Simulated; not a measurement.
# KRh2Ga2, a composed functional: a self-consistent calculation at fixed positions

Program: an electronic-structure code (development build), plane waves with its own PAW datasets. The cell is a known structure type with other elements put in, at an estimated volume. It was generated, and needn't be a real material.

## Input

Lengths are in Å, energies in eV and positions fractional. Keys for the starting density, mixing and convergence are left out.

```yaml
crystal:
  lattice:
    - [0.0, 3.893197, 0.0]
    - [3.893197, 0.0, 0.0]
    - [1.946599, 1.946599, -6.508376]
  atoms:
    - { symbol: K, position: [0.0, 0.0, 0.0] }
    - { symbol: Rh, position: [0.75, 0.25, 0.5] }
    - { symbol: Rh, position: [0.25, 0.75, 0.5] }
    - { symbol: Ga, position: [0.36, 0.36, 0.28] }
    - { symbol: Ga, position: [0.64, 0.64, 0.72] }
kpoints:
  mp_grid: { grid: [3, 3, 2], shift: [0, 0, 0] }
magnetization:
  spin_polarized: false
scf:
  occupations: { method: cold, width: 0.0996 }
hamiltonian:
  pseudopotentials: { kind: paw }
  xc: { exchange: pbe, correlation: pbe, exx: { coeff: 0.179 } }
basis:
  ecutwfc: 420
```

## Result

The hybrid ran on the mesh above. Its free energy and density were then corrected to a 5×5×3 mesh, by adding the change that a PBE run showed between the two meshes.

- Free energy: -21913.7508 eV per cell, -4382.7502 eV per atom (its zero depends on the PAW datasets)
- Valence electrons: 69
- k-points at the start of the run: 8
- Spin: not polarised

Electrons near each atom are the smooth valence density's integral over a sphere (radii in Å: K 1.40, Rh 1.40, Ga 1.40). The spheres may overlap, only waves up to 11 Å⁻¹ are summed, and the values aren't ionic charges.

| Atom | Electrons |
|---|---|
| K 1 | 7.90 |
| Rh 2 | 16.52 |
| Rh 3 | 16.52 |
| Ga 4 | 12.39 |
| Ga 5 | 12.39 |

Long-wave Fourier components of the smooth valence density, as its integral over the cell times exp(-iG·r), in electrons:

| h k l | d, Å | Re | Im |
|---|---|---|---|
| 0 0 1 | 6.508 | -27.5 | 0.00 |
| 0 1 1 | 3.730 | -6.88 | 0.00 |
| 1 0 1 | 3.730 | -6.88 | 0.00 |
| 0 1 0 | 3.730 | -6.87 | 0.00 |
| 1 0 0 | 3.730 | -6.87 | 0.00 |
| 0 0 2 | 3.254 | 10.6 | 0.00 |
| 0 1 2 | 2.898 | 20.4 | 0.00 |
| 0 1 -1 | 2.898 | 20.4 | 0.00 |
| 1 0 2 | 2.898 | 20.4 | 0.00 |
| 1 0 -1 | 2.898 | 20.4 | 0.00 |
| 1 1 1 | 2.753 | 2.13 | 0.00 |
| 1 -1 0 | 2.753 | 2.09 | 0.00 |
| 1 1 0 | 2.535 | 19.4 | 0.00 |
| 1 1 2 | 2.535 | 19.4 | 0.00 |

This state isn't known to be the ground state.
